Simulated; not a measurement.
# PbTiO3, PBE0: a self-consistent calculation at fixed positions

Program: an electronic-structure code (development build), plane waves with its own PAW datasets. The cell is strained, with displaced atoms. It was generated, and needn't be a real material.

## Input

Lengths are in Å, energies in eV and positions fractional. Keys for the starting density, mixing and convergence are left out.

```yaml
crystal:
  lattice:
    - [3.942519, -0.005658, -0.044516]
    - [-0.005658, 3.841232, 0.08862]
    - [-0.047576, 0.094711, 4.116664]
  atoms:
    - { symbol: Pb, position: [0.00125, 0.985962, 0.004603] }
    - { symbol: Ti, position: [0.496317, 0.507503, 0.53802], spin: 1.0 }
    - { symbol: O, position: [0.501341, 0.496506, 0.112558] }
    - { symbol: O, position: [0.507508, 0.994779, 0.62285] }
    - { symbol: O, position: [0.998973, 0.497473, 0.626555] }
kpoints:
  mp_grid: { grid: [3, 3, 3], shift: [0, 0, 0] }
magnetization:
  spin_polarized: true
scf:
  occupations: { method: fermi_dirac }
hamiltonian:
  pseudopotentials: { kind: paw }
  xc: pbe0
basis:
  ecutwfc: 420
```

## Result

The hybrid ran on the mesh above. Its free energy and density were then corrected to a 5×5×5 mesh, by adding the change that a PBE run showed between the two meshes.

- Free energy: -16112.3017 eV per cell, -3222.4603 eV per atom (its zero depends on the PAW datasets)
- Valence electrons: 44
- k-points at the start of the run: 14
- Spin: collinear, with every site's spin moment under 0.01 μB

Electrons near each atom are the smooth valence density's integral over a sphere (radii in Å: Pb 1.40, Ti 1.40, O 0.95). The spheres may overlap, only waves up to 11 Å⁻¹ are summed, and the values aren't ionic charges.

| Atom | Electrons |
|---|---|
| Pb 1 | 11.83 |
| Ti 2 | 12.01 |
| O 3 | 5.75 |
| O 4 | 5.77 |
| O 5 | 5.75 |

Long-wave Fourier components of the smooth valence density, as the integral over the cell of the density times exp(-iG·r), in electrons:

| h k l | d, Å | Re | Im |
|---|---|---|---|
| 0 0 1 | 4.113 | -2.31 | 5.69 |
| 1 0 0 | 3.942 | -4.29 | 0.05 |
| 0 1 0 | 3.838 | -4.32 | 1.18 |
| 1 0 -1 | 2.879 | 10.7 | -1.14 |
| 0 1 1 | 2.873 | 10.2 | 1.13 |
| 1 0 1 | 2.814 | 10.2 | 1.03 |
| 1 -1 0 | 2.753 | 9.09 | 0.07 |
| 1 1 0 | 2.747 | 9.09 | 0.40 |
| 0 1 -1 | 2.744 | 10.0 | -0.74 |
| 1 -1 -1 | 2.341 | 8.47 | 5.26 |
| 1 1 1 | 2.303 | 7.97 | -5.77 |
| 1 1 -1 | 2.267 | 7.58 | 6.89 |
| 1 -1 1 | 2.238 | 7.13 | -7.35 |
| 0 0 2 | 2.056 | 9.32 | -12.0 |

This state isn't known to be the ground state. A hybrid can settle in a wrong state on a partly filled d or f shell, so these values are doubtful.
